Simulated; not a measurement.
# Eu4Ge4Mg4, PBE: a self-consistent calculation at fixed positions

Program: an electronic-structure code (development build), plane waves with its own PAW datasets. The cell is a known structure type with other elements put in, then strained and with its atoms displaced. It was generated, and needn't be a real material.

## Input

Lengths are in Å, energies in eV and positions fractional. Keys for the starting density, mixing and convergence are left out.

```yaml
crystal:
  lattice:
    - [7.579176, -0.000328, 0.001657]
    - [-0.000197, 4.552049, 0.002936]
    - [0.001794, 0.005296, 8.210151]
  atoms:
    - { symbol: Eu, position: [0.043745, 0.272972, 0.709828] }
    - { symbol: Eu, position: [0.479145, 0.701071, 0.166218] }
    - { symbol: Eu, position: [0.480461, 0.231184, 0.817968] }
    - { symbol: Eu, position: [0.00512, 0.758618, 0.302964] }
    - { symbol: Ge, position: [0.303208, 0.231755, 0.383176] }
    - { symbol: Ge, position: [0.227017, 0.735606, 0.848945] }
    - { symbol: Ge, position: [0.76935, 0.29358, 0.089788] }
    - { symbol: Ge, position: [0.708665, 0.791718, 0.595064] }
    - { symbol: Mg, position: [0.15242, 0.226326, 0.06558] }
    - { symbol: Mg, position: [0.350041, 0.730335, 0.580943] }
    - { symbol: Mg, position: [0.64487, 0.203783, 0.415274] }
    - { symbol: Mg, position: [0.877354, 0.780618, 0.902842] }
kpoints:
  mp_grid: { grid: [3, 4, 3], shift: [0.5, 0.5, 0.0] }
magnetization:
  spin_polarized: false
scf:
  occupations: { method: fermi_dirac }
  lower_state_search: "off"
hamiltonian:
  pseudopotentials: { kind: paw }
  xc: pbe
basis:
  ecutwfc: 420
```

## Result

- Free energy: -59919.5671 eV per cell, -4993.2973 eV per atom (its zero depends on the PAW datasets)
- Energy extrapolated to zero smearing: -59917.8249 eV per cell
- Valence electrons: 164
- k-points at the start of the run: 18
- Spin: not polarised

Electrons near each atom are the smooth valence density's integral over a sphere (radii in Å: Eu 1.40, Ge 1.40, Mg 1.40). The spheres may overlap, only waves up to 11 Å⁻¹ are summed, and the values aren't ionic charges.

| Atom | Electrons |
|---|---|
| Eu 1 | 14.84 |
| Eu 2 | 14.76 |
| Eu 3 | 14.83 |
| Eu 4 | 14.73 |
| Ge 5 | 12.98 |
| Ge 6 | 13.20 |
| Ge 7 | 12.91 |
| Ge 8 | 12.93 |
| Mg 9 | 9.00 |
| Mg 10 | 9.16 |
| Mg 11 | 9.09 |
| Mg 12 | 9.00 |

Long-wave Fourier components of the smooth valence density, as its integral over the cell times exp(-iG·r), in electrons:

| h k l | d, Å | Re | Im |
|---|---|---|---|
| 0 0 1 | 8.210 | 3.38 | 4.80 |
| 1 0 0 | 7.579 | -3.71 | -9.48 |
| 1 0 1 | 5.570 | 12.1 | 2.74 |
| 1 0 -1 | 5.568 | 0.48 | -2.43 |
| 0 1 0 | 4.552 | 0.81 | -0.16 |
| 0 0 2 | 4.105 | -11.3 | 3.33 |
| 0 1 1 | 3.983 | -6.95 | -2.15 |
| 0 1 -1 | 3.979 | -5.68 | -7.09 |
| 1 -1 0 | 3.902 | 1.93 | -0.28 |
| 1 1 0 | 3.902 | -1.06 | 6.28 |
| 2 0 0 | 3.790 | -2.58 | 0.23 |
| 1 0 2 | 3.610 | 11.3 | 16.6 |
| 1 0 -2 | 3.609 | -24.4 | 8.66 |
| 1 1 1 | 3.526 | 13.0 | -13.8 |

This state isn't known to be the ground state.
